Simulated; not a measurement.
# AgCe, a composed functional: a self-consistent calculation at fixed positions

Program: an electronic-structure code (development build), plane waves with its own PAW datasets. The cell matches entry 1509183 of the Crystallography Open Database, at 1.019 times its volume per atom.

## Input

Lengths are in Å, energies in eV and positions fractional. Keys for the starting density, mixing and convergence are left out.

```yaml
crystal:
  lattice:
    - [3.80332484, 0.0, 0.0]
    - [0.0, 3.80332484, 0.0]
    - [0.0, 0.0, 3.80332484]
  atoms:
    - { symbol: Ag, position: [0.0, 0.0, 0.0] }
    - { symbol: Ce, position: [0.5, 0.5, 0.5] }
kpoints:
  mp_grid: { grid: [5, 5, 5], shift: [0.0, 0.0, 0.0] }
magnetization:
  spin_polarized: false
scf:
  occupations: { method: gaussian, width: 0.0109 }
hamiltonian:
  pseudopotentials: { kind: paw }
  xc: { exchange: r2scan, correlation: pbe }
basis:
  ecutwfc: 500
```

## Result

- Free energy: -14192.1618 eV per cell, -7096.0809 eV per atom (its zero depends on the PAW datasets)
- Energy extrapolated to zero smearing: -14192.1616 eV per cell
- Valence electrons: 31
- k-points at the start of the run: 63 (the crystal's symmetry wasn't imposed)
- Spin: not polarised

Electrons near each atom are the smooth valence density's integral over a sphere (radii in Å: Ag 1.40, Ce 1.40). The spheres may overlap, only waves up to 11 Å⁻¹ are summed, and the values aren't ionic charges.

| Atom | Electrons |
|---|---|
| Ag 1 | 18.09 |
| Ce 2 | 9.23 |

Long-wave Fourier components of the smooth valence density, as its integral over the cell times exp(-iG·r), in electrons:

| h k l | d, Å | Re | Im |
|---|---|---|---|
| 0 0 1 | 3.803 | 8.39 | 0.00 |
| 0 1 0 | 3.803 | 8.39 | 0.00 |
| 1 0 0 | 3.803 | 8.39 | 0.00 |
| 0 1 1 | 2.689 | 15.2 | 0.00 |
| 0 1 -1 | 2.689 | 15.2 | 0.00 |
| 1 0 1 | 2.689 | 15.2 | 0.00 |
| 1 0 -1 | 2.689 | 15.2 | 0.00 |
| 1 1 0 | 2.689 | 15.2 | 0.00 |
| 1 -1 0 | 2.689 | 15.2 | 0.00 |
| 1 1 1 | 2.196 | 7.01 | 0.00 |
| 1 1 -1 | 2.196 | 7.01 | 0.00 |
| 1 -1 1 | 2.196 | 7.01 | 0.00 |
| 1 -1 -1 | 2.196 | 7.01 | 0.00 |
| 0 0 2 | 1.902 | 8.88 | 0.00 |

This state isn't known to be the ground state.
